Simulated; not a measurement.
# Br2Ba2O2Pd, r2SCAN: a self-consistent calculation at fixed positions

Program: an electronic-structure code (development build), plane waves with its own PAW datasets. The cell is a known structure type with other elements put in, then strained and with its atoms displaced. It was generated, and needn't be a real material.

## Input

Lengths are in Å, energies in eV and positions fractional. Keys for the starting density, mixing and convergence are left out.

```yaml
crystal:
  lattice:
    - [-0.039193, 4.433921, -0.005962]
    - [4.551, -0.039193, 0.011719]
    - [2.236023, 2.207478, -7.689878]
  atoms:
    - { symbol: Br, position: [0.76984, 0.268037, 0.488939] }
    - { symbol: Br, position: [0.269265, 0.753671, 0.451058] }
    - { symbol: Ba, position: [0.457349, 0.412077, 0.211393] }
    - { symbol: Ba, position: [0.64718, 0.685545, 0.732605] }
    - { symbol: O, position: [0.537106, 0.972197, 0.991181] }
    - { symbol: O, position: [0.004233, 0.438353, 0.050667] }
    - { symbol: Pd, position: [0.92191, 0.991823, 0.040655] }
kpoints:
  mp_grid: { grid: [4, 4, 3], shift: [0.0, 0.0, 0.0] }
magnetization:
  spin_polarized: false
scf:
  occupations: { method: fermi_dirac, width: 0.0418 }
  lower_state_search: "off"
hamiltonian:
  pseudopotentials: { kind: paw }
  xc: r2scan
basis:
  ecutwfc: 500
```

## Result

- Free energy: -25642.6470 eV per cell, -3663.2353 eV per atom (its zero depends on the PAW datasets)
- Energy extrapolated to zero smearing: -25642.6453 eV per cell
- Valence electrons: 64
- k-points at the start of the run: 26
- Spin: not polarised

Electrons near each atom are the smooth valence density's integral over a sphere (radii in Å: Br 1.40, Ba 1.40, O 0.95, Pd 1.40). The spheres may overlap, only waves up to 11 Å⁻¹ are summed, and the values aren't ionic charges.

| Atom | Electrons |
|---|---|
| Br 1 | 6.33 |
| Br 2 | 6.32 |
| Ba 3 | 7.54 |
| Ba 4 | 7.40 |
| O 5 | 5.65 |
| O 6 | 5.58 |
| Pd 7 | 17.35 |

Long-wave Fourier components of the smooth valence density, as its integral over the cell times exp(-iG·r), in electrons:

| h k l | d, Å | Re | Im |
|---|---|---|---|
| 0 0 1 | 7.693 | 16.5 | -7.95 |
| 0 1 0 | 4.370 | 7.08 | 1.82 |
| 0 1 1 | 4.357 | 6.36 | -0.62 |
| 1 0 1 | 4.263 | 5.65 | 3.46 |
| 1 0 0 | 4.257 | 3.84 | 10.8 |
| 0 0 2 | 3.846 | 19.4 | -9.51 |
| 0 1 -1 | 3.412 | 17.9 | -1.50 |
| 0 1 2 | 3.395 | 13.9 | -3.32 |
| 1 0 2 | 3.358 | 19.4 | -2.08 |
| 1 0 -1 | 3.350 | 13.6 | 8.93 |
| 1 -1 0 | 3.204 | 3.28 | 9.21 |
| 1 1 1 | 3.148 | 2.61 | -0.07 |
| 1 -1 1 | 2.963 | 8.15 | 7.21 |
| 1 -1 -1 | 2.952 | 7.92 | 8.06 |

This state isn't known to be the ground state.
